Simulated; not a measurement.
# Au2Ga4, a composed functional: a self-consistent calculation at fixed positions

Program: an electronic-structure code (development build), plane waves with its own PAW datasets. The cell is a known structure type with other elements put in, at an estimated volume. It was generated, and needn't be a real material.

## Input

Lengths are in Å, energies in eV and positions fractional. Keys for the starting density, mixing and convergence are left out.

```yaml
crystal:
  lattice:
    - [-3.078659, 3.078659, 2.636492]
    - [3.078659, -3.078659, 2.636492]
    - [3.078659, 3.078659, -2.636492]
  atoms:
    - { symbol: Au, position: [0.25, 0.25, 0.0] }
    - { symbol: Au, position: [0.75, 0.75, 0.0] }
    - { symbol: Ga, position: [0.6656, 0.1656, 0.8312] }
    - { symbol: Ga, position: [0.1656, 0.3344, 0.5] }
    - { symbol: Ga, position: [0.3344, 0.8344, 0.1688] }
    - { symbol: Ga, position: [0.8344, 0.6656, 0.5] }
kpoints:
  mp_grid: { grid: [3, 3, 3], shift: [0, 0, 0] }
magnetization:
  spin_polarized: false
scf:
  occupations: { method: fermi_dirac }
hamiltonian:
  pseudopotentials: { kind: paw }
  xc:
    exchange: pbe
    correlation: pbe
    exx: { coeff: 0.379, omega: 0.244 }
basis:
  ecutwfc: 420
```

## Result

The hybrid ran on the mesh above. Its free energy and density were then corrected to a 5×5×4 mesh, by adding the change that a PBE run showed between the two meshes.

- Free energy: -41442.4151 eV per cell, -6907.0692 eV per atom (its zero depends on the PAW datasets)
- Valence electrons: 90
- k-points at the start of the run: 6
- Spin: not polarised

Electrons near each atom are the smooth valence density's integral over a sphere (radii in Å: Au 1.40, Ga 1.40). The spheres may overlap, only waves up to 11 Å⁻¹ are summed, and the values aren't ionic charges.

| Atom | Electrons |
|---|---|
| Au 1 | 18.29 |
| Au 2 | 18.29 |
| Ga 3 | 12.03 |
| Ga 4 | 12.03 |
| Ga 5 | 12.03 |
| Ga 6 | 12.03 |

Long-wave Fourier components of the smooth valence density, as the integral over the cell of the density times exp(-iG·r), in electrons:

| h k l | d, Å | Re | Im |
|---|---|---|---|
| 0 0 1 | 4.354 | 18.8 | 0.00 |
| 1 -1 0 | 4.354 | 18.8 | 0.00 |
| 1 -1 1 | 3.079 | 6.13 | 0.00 |
| 1 -1 -1 | 3.079 | 6.13 | 0.00 |
| 1 1 -1 | 2.636 | 12.9 | 0.00 |
| 0 1 1 | 2.441 | 24.1 | 0.00 |
| 0 1 -2 | 2.441 | -24.1 | 0.00 |
| 1 0 1 | 2.441 | -24.1 | 0.00 |
| 1 0 -2 | 2.441 | 24.1 | 0.00 |
| 1 -2 0 | 2.441 | -24.1 | 0.00 |
| 1 -2 1 | 2.441 | 24.1 | 0.00 |
| 2 -1 0 | 2.441 | 24.1 | 0.00 |
| 2 -1 -1 | 2.441 | -24.1 | 0.00 |
| 0 2 -1 | 2.255 | -24.8 | 0.00 |

This state isn't known to be the ground state.
